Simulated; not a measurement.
# RhF6O2, PBE: a self-consistent calculation at fixed positions

Program: an electronic-structure code (development build), plane waves with its own PAW datasets. The cell is strained, with displaced atoms. It was generated, and needn't be a real material.

## Input

Lengths are in Å, energies in eV and positions fractional. Keys for the starting density, mixing and convergence are left out.

```yaml
crystal:
  lattice:
    - [4.713374, 0.07702, 0.00853]
    - [1.082297, 4.709819, 0.109067]
    - [0.052629, 1.066462, 4.809288]
  atoms:
    - { symbol: Rh, position: [0.987922, 0.998768, 0.008807] }
    - { symbol: F, position: [0.09187, 0.235283, 0.686307] }
    - { symbol: F, position: [0.905399, 0.782086, 0.300998] }
    - { symbol: O, position: [0.509862, 0.598095, 0.544376] }
    - { symbol: O, position: [0.468917, 0.415224, 0.459546] }
    - { symbol: F, position: [0.223017, 0.693822, 0.881526] }
    - { symbol: F, position: [0.778473, 0.297637, 0.090736] }
    - { symbol: F, position: [0.288424, 0.040322, 0.193329] }
    - { symbol: F, position: [0.698252, 0.949411, 0.787864] }
kpoints:
  mp_grid: { grid: [4, 4, 4], shift: [0.5, 0.0, 0.0] }
magnetization:
  spin_polarized: false
scf:
  occupations: { method: fermi_dirac }
  lower_state_search: "off"
hamiltonian:
  pseudopotentials: { kind: paw }
  xc: pbe
basis:
  ecutwfc: 420
```

## Result

- Free energy: -12373.1055 eV per cell, -1374.7895 eV per atom (its zero depends on the PAW datasets)
- Energy extrapolated to zero smearing: -12372.9180 eV per cell
- Valence electrons: 71
- k-points at the start of the run: 32
- Spin: not polarised

Electrons near each atom are the smooth valence density's integral over a sphere (radii in Å: Rh 1.40, F 0.96, O 0.95). The spheres may overlap, only waves up to 11 Å⁻¹ are summed, and the values aren't ionic charges.

| Atom | Electrons |
|---|---|
| Rh 1 | 18.95 |
| F 2 | 6.69 |
| F 3 | 6.85 |
| O 4 | 6.11 |
| O 5 | 6.11 |
| F 6 | 6.69 |
| F 7 | 6.84 |
| F 8 | 6.74 |
| F 9 | 6.68 |

Long-wave Fourier components of the smooth valence density, as its integral over the cell times exp(-iG·r), in electrons:

| h k l | d, Å | Re | Im |
|---|---|---|---|
| 0 0 1 | 4.784 | 12.9 | 0.41 |
| 1 0 0 | 4.572 | 12.5 | 0.21 |
| 0 1 0 | 4.557 | 14.8 | 0.62 |
| 0 1 1 | 3.780 | 18.8 | -2.11 |
| 1 1 0 | 3.710 | 17.8 | 1.14 |
| 1 0 -1 | 3.378 | 14.9 | 2.71 |
| 1 0 1 | 3.237 | 18.4 | 0.35 |
| 1 1 1 | 3.188 | 11.0 | -0.75 |
| 0 1 -1 | 2.965 | 16.9 | 1.07 |
| 1 -1 0 | 2.895 | 13.8 | 2.28 |
| 1 1 -1 | 2.728 | 12.1 | 1.18 |
| 1 -1 -1 | 2.700 | 11.1 | 0.96 |
| 0 0 2 | 2.392 | 1.92 | -2.13 |
| 0 1 2 | 2.362 | -19.6 | -4.02 |

This state isn't known to be the ground state.
